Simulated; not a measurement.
# AgO2Fe, PBE +U: a self-consistent calculation at fixed positions

Program: an electronic-structure code (development build), plane waves with its own PAW datasets. The cell is strained, with displaced atoms. It was generated, and needn't be a real material.

## Input

Lengths are in Å, energies in eV and positions fractional. Keys for the starting density, mixing and convergence are left out.

```yaml
crystal:
  lattice:
    - [3.07545, -0.069173, -0.00177]
    - [-1.59763, 2.732223, -0.034004]
    - [-1.561302, 0.851652, 6.202132]
  atoms:
    - { symbol: Ag, position: [0.030258, 0.010375, 0.011016] }
    - { symbol: O, position: [0.149531, 0.865983, 0.330246] }
    - { symbol: O, position: [0.904016, 0.102813, 0.681169] }
    - { symbol: Fe, position: [0.417332, 0.460558, 0.494695] }
kpoints:
  mp_grid: { grid: [7, 7, 3], shift: [0.5, 0.0, 0.0] }
magnetization:
  spin_polarized: true
scf:
  occupations: { method: fermi_dirac }
hamiltonian:
  pseudopotentials: { kind: paw }
  xc: pbe
  hubbard:
    projectors: all-electron-ortho-atomic
    sites: [{ species: Fe, l: d, u_eff: 3.25 }]
basis:
  ecutwfc: 420
```

## Result

- Free energy: -13202.4764 eV per cell, -3300.6191 eV per atom (its zero depends on the PAW datasets)
- Energy extrapolated to zero smearing: -13202.4742 eV per cell
- Valence electrons: 47
- k-points at the start of the run: 74
- Spin: collinear
- Total spin moment of the cell: about 5.0 μB

Electrons near each atom are the smooth valence density's integral over a sphere (radii in Å: Ag 1.40, O 0.95, Fe 1.40). The spheres may overlap, only waves up to 11 Å⁻¹ are summed, and the values aren't ionic charges. The spin moments are the program's own, from other spheres that don't overlap.

| Atom | Electrons | Spin moment, μB |
|---|---|---|
| Ag 1 | 18.21 | 0.05 |
| O 2 | 5.73 | 0.28 |
| O 3 | 5.66 | 0.32 |
| Fe 4 | 15.68 | 3.73 |

Eigenvalues of the Hubbard occupation matrices (spin up; spin down):

- Fe 4 3d: 0.99 0.99 1.00 1.00 1.00; 0.08 0.12 0.14 0.27 0.30

Long-wave Fourier components of the smooth valence density, as its integral over the cell times exp(-iG·r), in electrons:

| h k l | d, Å | Re | Im |
|---|---|---|---|
| 0 0 1 | 6.211 | -2.45 | -1.45 |
| 0 0 2 | 3.106 | 18.8 | -0.66 |
| 1 -1 -1 | 2.690 | 8.34 | -4.76 |
| 0 1 0 | 2.677 | 7.39 | -2.70 |
| 1 -1 0 | 2.621 | 21.5 | 1.22 |
| 1 0 0 | 2.589 | 7.74 | -8.17 |
| 0 1 1 | 2.571 | 22.9 | 1.46 |
| 1 0 -1 | 2.531 | 22.0 | 3.09 |
| 0 1 -1 | 2.360 | 12.7 | 1.17 |
| 1 -1 -2 | 2.339 | 13.5 | 3.29 |
| 1 0 1 | 2.269 | 10.9 | 3.75 |
| 1 -1 1 | 2.211 | -5.31 | -2.72 |
| 1 0 -2 | 2.158 | -5.31 | -3.75 |
| 0 1 2 | 2.157 | -5.97 | -4.82 |

This state isn't known to be the ground state.
